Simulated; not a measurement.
# Bi2Cd2I2Se4, PBE: a self-consistent calculation at fixed positions

Program: an electronic-structure code (development build), plane waves with its own PAW datasets. The cell is strained, with displaced atoms. It was generated, and needn't be a real material.

## Input

Lengths are in Å, energies in eV and positions fractional. Keys for the starting density, mixing and convergence are left out.

```yaml
crystal:
  lattice:
    - [0.007264, 4.260479, -0.007136]
    - [6.924004, -2.118406, 0.009683]
    - [0.149675, 0.017622, -10.32038]
  atoms:
    - { symbol: Bi, position: [0.279301, 0.581627, 0.296938] }
    - { symbol: Bi, position: [0.733013, 0.421703, 0.707224] }
    - { symbol: Cd, position: [0.018066, 0.000408, 0.516603] }
    - { symbol: Cd, position: [0.013987, 0.004211, 0.008703] }
    - { symbol: I, position: [0.388516, 0.736179, 0.928376] }
    - { symbol: I, position: [0.599284, 0.267191, 0.080714] }
    - { symbol: Se, position: [0.939049, 0.82553, 0.255217] }
    - { symbol: Se, position: [0.07636, 0.157713, 0.744741] }
    - { symbol: Se, position: [0.376173, 0.728468, 0.571218] }
    - { symbol: Se, position: [0.651448, 0.274824, 0.441957] }
kpoints:
  mp_grid: { grid: [5, 3, 2], shift: [0.0, 0.0, 0.5] }
magnetization:
  spin_polarized: false
scf:
  occupations: { method: fermi_dirac, width: 0.0137 }
  lower_state_search: "off"
hamiltonian:
  pseudopotentials: { kind: paw }
  xc: pbe
basis:
  ecutwfc: 420
```

## Result

- Free energy: -78208.1498 eV per cell, -7820.8150 eV per atom (its zero depends on the PAW datasets)
- Energy extrapolated to zero smearing: -78208.1498 eV per cell
- Valence electrons: 168
- k-points at the start of the run: 15
- Spin: not polarised

Electrons near each atom are the smooth valence density's integral over a sphere (radii in Å: Bi 1.40, Cd 1.40, I 1.40, Se 1.40). The spheres may overlap, only waves up to 11 Å⁻¹ are summed, and the values aren't ionic charges.

| Atom | Electrons |
|---|---|
| Bi 1 | 12.63 |
| Bi 2 | 12.59 |
| Cd 3 | 18.59 |
| Cd 4 | 18.63 |
| I 5 | 15.09 |
| I 6 | 15.11 |
| Se 7 | 15.02 |
| Se 8 | 15.01 |
| Se 9 | 14.86 |
| Se 10 | 14.85 |

Long-wave Fourier components of the smooth valence density, as its integral over the cell times exp(-iG·r), in electrons:

| h k l | d, Å | Re | Im |
|---|---|---|---|
| 0 0 1 | 10.320 | -8.39 | 1.40 |
| 0 1 0 | 6.927 | 21.5 | 0.57 |
| 0 1 1 | 5.788 | 18.1 | 2.35 |
| 0 1 -1 | 5.716 | -4.50 | -1.94 |
| 0 0 2 | 5.160 | 21.8 | -7.39 |
| 0 1 2 | 4.165 | 20.7 | -6.61 |
| 0 1 -2 | 4.112 | 38.3 | 3.64 |
| 1 0 0 | 4.076 | 15.3 | -3.52 |
| 1 -1 0 | 4.068 | 15.0 | -4.01 |
| 1 0 1 | 3.800 | 4.28 | -1.37 |
| 1 -1 -1 | 3.786 | 18.4 | -2.08 |
| 1 -1 1 | 3.784 | -8.66 | 0.84 |
| 1 0 -1 | 3.782 | -8.37 | -2.23 |
| 0 2 0 | 3.463 | -17.8 | -1.36 |

This state isn't known to be the ground state.
